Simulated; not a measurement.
# Sm2Pt2Si4, a composed functional: a self-consistent calculation at fixed positions

Program: an electronic-structure code (development build), plane waves with its own PAW datasets. The cell is a known structure type with other elements put in, at an estimated volume. It was generated, and needn't be a real material.

## Input

Lengths are in Å, energies in eV and positions fractional. Keys for the starting density, mixing and convergence are left out.

```yaml
crystal:
  lattice:
    - [4.32256293, 0.0, 0.0]
    - [2.16128095, -8.42637592, 0.0]
    - [0.0, 0.0, -4.27215939]
  atoms:
    - { symbol: Sm, position: [0.107, 0.786, 0.75] }
    - { symbol: Sm, position: [0.893, 0.214, 0.25] }
    - { symbol: Pt, position: [0.316, 0.368, 0.75] }
    - { symbol: Pt, position: [0.684, 0.632, 0.25] }
    - { symbol: Si, position: [0.749, 0.502, 0.75] }
    - { symbol: Si, position: [0.251, 0.498, 0.25] }
    - { symbol: Si, position: [0.457, 0.086, 0.75] }
    - { symbol: Si, position: [0.543, 0.914, 0.25] }
kpoints:
  mp_grid: { grid: [4, 2, 4], shift: [0.5, 0.5, 0.0] }
magnetization:
  spin_polarized: false
scf:
  occupations: { method: fermi_dirac }
  lower_state_search: "off"
hamiltonian:
  pseudopotentials: { kind: paw }
  xc: { exchange: { pbe: 0.51, slater: 0.49 }, correlation: pbe }
basis:
  ecutwfc: 420
```

## Result

- Free energy: -43373.0633 eV per cell, -5421.6329 eV per atom (its zero depends on the PAW datasets)
- Energy extrapolated to zero smearing: -43372.2501 eV per cell
- Valence electrons: 84
- k-points at the start of the run: 12
- Spin: not polarised

Electrons near each atom are the smooth valence density's integral over a sphere (radii in Å: Sm 1.40, Pt 1.40, Si 1.40). The spheres may overlap, only waves up to 11 Å⁻¹ are summed, and the values aren't ionic charges.

| Atom | Electrons |
|---|---|
| Sm 1 | 13.64 |
| Sm 2 | 13.64 |
| Pt 3 | 17.36 |
| Pt 4 | 17.36 |
| Si 5 | 3.77 |
| Si 6 | 3.77 |
| Si 7 | 3.34 |
| Si 8 | 3.34 |

Long-wave Fourier components of the smooth valence density, as its integral over the cell times exp(-iG·r), in electrons:

| h k l | d, Å | Re | Im |
|---|---|---|---|
| 0 1 0 | 8.426 | -17.1 | 0.00 |
| 0 2 0 | 4.213 | -16.6 | 0.00 |
| 1 0 0 | 4.187 | 2.51 | 0.00 |
| 1 1 0 | 4.187 | 2.51 | 0.00 |
| 0 1 1 | 3.810 | 0.45 | 0.00 |
| 0 1 -1 | 3.810 | -0.45 | 0.00 |
| 1 2 0 | 3.426 | 12.6 | 0.00 |
| 1 -1 0 | 3.426 | 12.6 | 0.00 |
| 0 2 1 | 3.000 | -27.1 | 0.00 |
| 0 2 -1 | 3.000 | 27.1 | 0.00 |
| 1 0 1 | 2.990 | 28.9 | 0.00 |
| 1 0 -1 | 2.990 | -28.9 | 0.00 |
| 1 1 1 | 2.990 | -28.9 | 0.00 |
| 1 1 -1 | 2.990 | 28.9 | 0.00 |

This state isn't known to be the ground state.
